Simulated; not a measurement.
# Sr7N2Mg3, r2SCAN: a self-consistent calculation at fixed positions

Program: an electronic-structure code (development build), plane waves with its own PAW datasets. The cell is a known structure type with other elements put in, then strained and with its atoms displaced. It was generated, and needn't be a real material.

## Input

Lengths are in Å, energies in eV and positions fractional. Keys for the starting density, mixing and convergence are left out.

```yaml
crystal:
  lattice:
    - [4.725206, 0.026476, 0.147304]
    - [2.29571, -12.497507, 0.01682]
    - [-0.146702, -0.022402, -4.667183]
  atoms:
    - { symbol: Sr, position: [0.971602, 0.015872, 0.001474] }
    - { symbol: "N", position: [0.104685, 0.788936, 0.010598] }
    - { symbol: "N", position: [0.888001, 0.212238, 0.050897] }
    - { symbol: Sr, position: [0.365014, 0.213483, 0.031177] }
    - { symbol: Sr, position: [0.620258, 0.813074, 0.008196] }
    - { symbol: Sr, position: [0.181582, 0.587499, 0.029638] }
    - { symbol: Sr, position: [0.783184, 0.39158, 0.036268] }
    - { symbol: Mg, position: [0.296829, 0.41083, 0.465747] }
    - { symbol: Mg, position: [0.701919, 0.60383, 0.48774] }
    - { symbol: Mg, position: [0.491285, 0.003286, 0.53144] }
    - { symbol: Sr, position: [0.077707, 0.808152, 0.485683] }
    - { symbol: Sr, position: [0.93578, 0.195078, 0.482978] }
kpoints:
  mp_grid: { grid: [4, 2, 4], shift: [0.5, 0.0, 0.5] }
magnetization:
  spin_polarized: false
scf:
  occupations: { method: fermi_dirac }
  lower_state_search: "off"
hamiltonian:
  pseudopotentials: { kind: paw }
  xc: r2scan
basis:
  ecutwfc: 500
```

## Result

- Free energy: -31431.4366 eV per cell, -2619.2864 eV per atom (its zero depends on the PAW datasets)
- Energy extrapolated to zero smearing: -31431.3093 eV per cell
- Valence electrons: 110
- k-points at the start of the run: 16
- Spin: not polarised

Electrons near each atom are the smooth valence density's integral over a sphere (radii in Å: Sr 1.40, N 1.02, Mg 1.40). The spheres may overlap, only waves up to 11 Å⁻¹ are summed, and the values aren't ionic charges.

| Atom | Electrons |
|---|---|
| Sr 1 | 8.22 |
| N 2 | 4.90 |
| N 3 | 5.10 |
| Sr 4 | 8.36 |
| Sr 5 | 8.33 |
| Sr 6 | 8.19 |
| Sr 7 | 8.32 |
| Mg 8 | 9.04 |
| Mg 9 | 8.96 |
| Mg 10 | 9.06 |
| Sr 11 | 8.35 |
| Sr 12 | 8.55 |

Long-wave Fourier components of the smooth valence density, as its integral over the cell times exp(-iG·r), in electrons:

| h k l | d, Å | Re | Im |
|---|---|---|---|
| 0 1 0 | 12.510 | 2.50 | -1.97 |
| 0 2 0 | 6.255 | -5.15 | 0.66 |
| 0 0 1 | 4.660 | 4.22 | -8.51 |
| 1 0 0 | 4.645 | 7.60 | 0.38 |
| 1 1 0 | 4.628 | 2.02 | 1.27 |
| 0 1 1 | 4.380 | -0.16 | 2.68 |
| 0 1 -1 | 4.354 | 5.75 | -6.29 |
| 0 3 0 | 4.170 | -5.45 | 0.61 |
| 1 -1 0 | 4.125 | 1.57 | 2.00 |
| 1 2 0 | 4.088 | -5.43 | -3.70 |
| 0 2 1 | 3.753 | -10.8 | 5.22 |
| 0 2 -1 | 3.721 | -11.8 | -1.52 |
| 1 -2 0 | 3.451 | -14.7 | 1.81 |
| 1 3 0 | 3.415 | -15.2 | 3.15 |

This state isn't known to be the ground state.
